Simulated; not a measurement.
# O4Tl2Ga2, a composed functional: a self-consistent calculation at fixed positions

Program: an electronic-structure code (development build), plane waves with its own PAW datasets. The cell is a known structure type with other elements put in, at an estimated volume. It was generated, and needn't be a real material.

## Input

Lengths are in Å, energies in eV and positions fractional. Keys for the starting density, mixing and convergence are left out.

```yaml
crystal:
  lattice:
    - [3.166671, 0.0, 0.0]
    - [-1.583336, 2.742421, 0.0]
    - [0.0, 0.0, 12.924567]
  atoms:
    - { symbol: O, position: [0.3333, 0.6667, 0.0804] }
    - { symbol: O, position: [0.6666, 0.3333, 0.5804] }
    - { symbol: O, position: [0.3333, 0.6667, 0.4196] }
    - { symbol: O, position: [0.6667, 0.3334, 0.9196] }
    - { symbol: Tl, position: [0.3333, 0.6667, 0.25] }
    - { symbol: Tl, position: [0.6666, 0.3333, 0.75] }
    - { symbol: Ga, position: [0.0, 0.0, 0.0] }
    - { symbol: Ga, position: [0.0, 0.0, 0.5] }
kpoints:
  mp_grid: { grid: [7, 7, 2], shift: [0.0, 0.0, 0.0] }
magnetization:
  spin_polarized: false
scf:
  occupations: { method: methfessel_paxton, width: 0.0373 }
  lower_state_search: "off"
hamiltonian:
  pseudopotentials: { kind: paw }
  xc:
    exchange: { pbe: { weight: 1.0, kappa: 1.132, mu: 0.2331 } }
    correlation: lyp
basis:
  ecutwfc: 420
```

## Result

- Free energy: -32787.7569 eV per cell, -4098.4696 eV per atom (its zero depends on the PAW datasets)
- Energy extrapolated to zero smearing: -32787.7569 eV per cell
- Valence electrons: 76
- k-points at the start of the run: 50
- Spin: not polarised

Electrons near each atom are the smooth valence density's integral over a sphere (radii in Å: O 0.95, Tl 1.40, Ga 1.40). The spheres may overlap, only waves up to 11 Å⁻¹ are summed, and the values aren't ionic charges.

| Atom | Electrons |
|---|---|
| O 1 | 5.70 |
| O 2 | 5.70 |
| O 3 | 5.70 |
| O 4 | 5.70 |
| Tl 5 | 11.39 |
| Tl 6 | 11.39 |
| Ga 7 | 12.25 |
| Ga 8 | 12.25 |

Long-wave Fourier components of the smooth valence density, as its integral over the cell times exp(-iG·r), in electrons:

| h k l | d, Å | Re | Im |
|---|---|---|---|
| 0 0 2 | 6.462 | 13.3 | 0.00 |
| 0 0 4 | 3.231 | 25.5 | 0.00 |
| 0 1 0 | 2.742 | 2.44 | 0.00 |
| 1 -1 0 | 2.742 | 2.43 | 0.00 |
| 1 0 0 | 2.742 | 2.44 | 0.00 |
| 0 1 1 | 2.683 | 17.4 | 0.00 |
| 0 1 -1 | 2.683 | -17.4 | 0.00 |
| 1 -1 1 | 2.683 | 17.4 | 0.01 |
| 1 -1 -1 | 2.683 | -17.4 | -0.01 |
| 1 0 1 | 2.683 | -17.4 | 0.00 |
| 1 0 -1 | 2.683 | 17.4 | 0.01 |
| 0 1 2 | 2.525 | 17.7 | 0.00 |
| 0 1 -2 | 2.525 | 17.7 | 0.00 |
| 1 -1 2 | 2.525 | 17.7 | 0.00 |

This state isn't known to be the ground state.
